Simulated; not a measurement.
# Sn4Mg4Ir4, r2SCAN: a self-consistent calculation at fixed positions

Program: an electronic-structure code (development build), plane waves with its own PAW datasets. The cell is disordered. It was generated, and needn't be a real material.

## Input

Lengths are in Å, energies in eV and positions fractional. Keys for the starting density, mixing and convergence are left out.

```yaml
crystal:
  lattice:
    - [5.840322, -0.162721, 1.104348]
    - [-0.821857, 6.58915, 0.171315]
    - [-0.771371, 0.728585, 5.780152]
  atoms:
    - { symbol: Sn, position: [0.646344, 0.36918, 0.433567] }
    - { symbol: Sn, position: [0.441927, 0.990943, 0.395019] }
    - { symbol: Sn, position: [0.276962, 0.837362, 0.873929] }
    - { symbol: Sn, position: [0.603773, 0.683974, 0.657189] }
    - { symbol: Mg, position: [0.905508, 0.034689, 0.351517] }
    - { symbol: Mg, position: [0.980267, 0.428946, 0.093688] }
    - { symbol: Mg, position: [0.353141, 0.251666, 0.021793] }
    - { symbol: Mg, position: [0.758083, 0.759155, 0.063743] }
    - { symbol: Ir, position: [0.207117, 0.24106, 0.594931] }
    - { symbol: Ir, position: [0.342078, 0.612883, 0.283762] }
    - { symbol: Ir, position: [0.024904, 0.584562, 0.636565] }
    - { symbol: Ir, position: [0.768494, 0.14074, 0.814781] }
kpoints:
  mp_grid: { grid: [3, 3, 3], shift: [0.5, 0.0, 0.5] }
magnetization:
  spin_polarized: false
scf:
  occupations: { method: fermi_dirac, width: 0.0213 }
  lower_state_search: "off"
hamiltonian:
  pseudopotentials: { kind: paw }
  xc: r2scan
basis:
  ecutwfc: 500
```

## Result

- Free energy: -79650.7215 eV per cell, -6637.5601 eV per atom (its zero depends on the PAW datasets)
- Energy extrapolated to zero smearing: -79650.7158 eV per cell
- Valence electrons: 164
- k-points at the start of the run: 14
- Spin: not polarised

Electrons near each atom are the smooth valence density's integral over a sphere (radii in Å: Sn 1.40, Mg 1.40, Ir 1.40). The spheres may overlap, only waves up to 11 Å⁻¹ are summed, and the values aren't ionic charges.

| Atom | Electrons |
|---|---|
| Sn 1 | 12.63 |
| Sn 2 | 12.59 |
| Sn 3 | 12.40 |
| Sn 4 | 12.56 |
| Mg 5 | 9.06 |
| Mg 6 | 9.20 |
| Mg 7 | 9.01 |
| Mg 8 | 9.12 |
| Ir 9 | 16.01 |
| Ir 10 | 16.14 |
| Ir 11 | 15.96 |
| Ir 12 | 15.83 |

Long-wave Fourier components of the smooth valence density, as its integral over the cell times exp(-iG·r), in electrons:

| h k l | d, Å | Re | Im |
|---|---|---|---|
| 0 1 0 | 6.473 | -7.62 | -1.86 |
| 1 0 0 | 5.867 | -6.26 | -5.58 |
| 0 0 1 | 5.780 | -18.2 | 8.07 |
| 0 1 1 | 4.740 | 8.01 | 9.87 |
| 1 -1 0 | 4.726 | -10.6 | 12.2 |
| 1 0 1 | 4.283 | 1.43 | 14.1 |
| 1 1 0 | 4.047 | -6.42 | -2.88 |
| 0 1 -1 | 3.981 | 4.07 | 2.01 |
| 1 0 -1 | 3.970 | 9.57 | -7.60 |
| 1 -1 -1 | 3.783 | -7.69 | 6.97 |
| 1 1 1 | 3.599 | 2.43 | -3.83 |
| 1 -1 1 | 3.546 | 0.51 | -3.10 |
| 0 2 0 | 3.237 | -11.1 | -17.3 |
| 1 1 -1 | 3.090 | -6.25 | 11.9 |

This state isn't known to be the ground state.
